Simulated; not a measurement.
# Rh2Ge2, PBE with spin-orbit coupling: a self-consistent calculation at fixed positions

Program: an electronic-structure code (development build), plane waves with its own PAW datasets. The cell is a known structure type with other elements put in, at an estimated volume. It was generated, and needn't be a real material.

## Input

Lengths are in Å, energies in eV and positions fractional. Keys for the starting density, mixing and convergence are left out.

```yaml
crystal:
  lattice:
    - [1.8543219, 3.21177531, 0.0]
    - [-1.8543219, 3.21177531, 0.0]
    - [0.0, 0.0, 4.91372835]
  atoms:
    - { symbol: Rh, position: [0.0, 0.0, 0.0], spin: 1, spin_axis: [0.0, 0.0, 1.0] }
    - { symbol: Rh, position: [0.0, 0.0, 0.5], spin: -1, spin_axis: [0.0, 0.0, 1.0] }
    - { symbol: Ge, position: [0.3333, 0.3334, 0.25] }
    - { symbol: Ge, position: [0.6666, 0.6667, 0.75] }
kpoints:
  mp_grid: { grid: [6, 6, 4], shift: [0.0, 0.0, 0.0] }
magnetization:
  noncollinear: true
  spin_orbit: true
scf:
  occupations: { method: methfessel_paxton, width: 0.1278 }
hamiltonian:
  pseudopotentials: { kind: paw_fr }
  xc: pbe
basis:
  ecutwfc: 420
```

## Result

- Free energy: -21400.3105 eV per cell, -5350.0776 eV per atom (its zero depends on the PAW datasets)
- Energy extrapolated to zero smearing: -21400.3099 eV per cell
- Valence electrons: 62
- k-points at the start of the run: 52
- Spin: spinor wavefunctions, with every site's spin moment under 0.01 μB

Electrons near each atom are the smooth valence density's integral over a sphere (radii in Å: Rh 1.40, Ge 1.40). The spheres may overlap, only waves up to 11 Å⁻¹ are summed, and the values aren't ionic charges.

| Atom | Electrons |
|---|---|
| Rh 1 | 16.88 |
| Rh 2 | 16.88 |
| Ge 3 | 13.43 |
| Ge 4 | 13.43 |

Long-wave Fourier components of the smooth valence density, as its integral over the cell times exp(-iG·r), in electrons:

| h k l | d, Å | Re | Im |
|---|---|---|---|
| 0 1 0 | 3.212 | 12.6 | 0.00 |
| 1 0 0 | 3.212 | 12.6 | 0.00 |
| 1 1 0 | 3.212 | 12.6 | 0.00 |
| 0 1 1 | 2.688 | -15.6 | 0.00 |
| 0 1 -1 | 2.688 | 15.6 | 0.00 |
| 1 0 1 | 2.688 | -15.6 | 0.00 |
| 1 0 -1 | 2.688 | 15.6 | 0.00 |
| 1 1 1 | 2.688 | 15.6 | 0.00 |
| 1 1 -1 | 2.688 | -15.6 | 0.00 |
| 0 0 2 | 2.457 | 0.50 | 0.00 |
| 0 1 2 | 1.951 | 20.0 | 0.00 |
| 0 1 -2 | 1.951 | 20.0 | 0.00 |
| 1 0 2 | 1.951 | 20.0 | 0.00 |
| 1 0 -2 | 1.951 | 20.0 | 0.00 |

This state isn't known to be the ground state.
